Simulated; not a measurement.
# NaF2, r2SCAN: a self-consistent calculation at fixed positions

Program: an electronic-structure code (development build), plane waves with its own PAW datasets. The cell is a crystal's, with a point defect. It was generated, and needn't be a real material.

## Input

Lengths are in Å, energies in eV and positions fractional. Keys for the starting density, mixing and convergence are left out.

```yaml
crystal:
  lattice:
    - [-4.66547, 2.335777, 2.338246]
    - [2.328479, -0.001393, 2.331127]
    - [2.33061, 2.335052, -0.003525]
  atoms:
    - { symbol: Na, position: [0.991966, 0.951827, 0.026072] }
    - { symbol: F, position: [0.244507, 0.774561, 0.745192] }
    - { symbol: F, position: [0.754826, 0.278987, 0.248627] }
kpoints:
  mp_grid: { grid: [4, 6, 6], shift: [0.0, 0.5, 0.5] }
magnetization:
  spin_polarized: false
scf:
  occupations: { method: gaussian, width: 0.017 }
  lower_state_search: "off"
hamiltonian:
  pseudopotentials: { kind: paw }
  xc: r2scan
basis:
  ecutwfc: 500
```

## Result

- Free energy: -3106.5145 eV per cell, -1035.5048 eV per atom (its zero depends on the PAW datasets)
- Energy extrapolated to zero smearing: -3106.5135 eV per cell
- Valence electrons: 23
- k-points at the start of the run: 72
- Spin: not polarised

Electrons near each atom are the smooth valence density's integral over a sphere (radii in Å: Na 1.40, F 0.96). The spheres may overlap, only waves up to 11 Å⁻¹ are summed, and the values aren't ionic charges.

| Atom | Electrons |
|---|---|
| Na 1 | 8.43 |
| F 2 | 6.50 |
| F 3 | 6.51 |

Long-wave Fourier components of the smooth valence density, as its integral over the cell times exp(-iG·r), in electrons:

| h k l | d, Å | Re | Im |
|---|---|---|---|
| 1 0 0 | 5.393 | 8.22 | 0.41 |
| 0 0 1 | 2.817 | 6.29 | -1.08 |
| 0 1 0 | 2.813 | 6.05 | 1.97 |
| 1 -1 -1 | 2.810 | 6.38 | -0.61 |
| 1 0 -1 | 2.697 | -3.94 | 1.54 |
| 2 0 0 | 2.696 | -3.80 | 0.60 |
| 1 -1 0 | 2.693 | -3.85 | -3.33 |
| 0 1 1 | 2.691 | -3.74 | 2.40 |
| 1 0 1 | 2.336 | 15.0 | -0.47 |
| 1 1 0 | 2.334 | 14.6 | 0.54 |
| 2 -1 -1 | 2.331 | 14.9 | 1.17 |
| 2 0 -1 | 2.143 | 4.90 | 1.47 |
| 2 -1 0 | 2.141 | 5.02 | -1.22 |
| 1 1 1 | 2.141 | 4.97 | 1.13 |

This state isn't known to be the ground state.
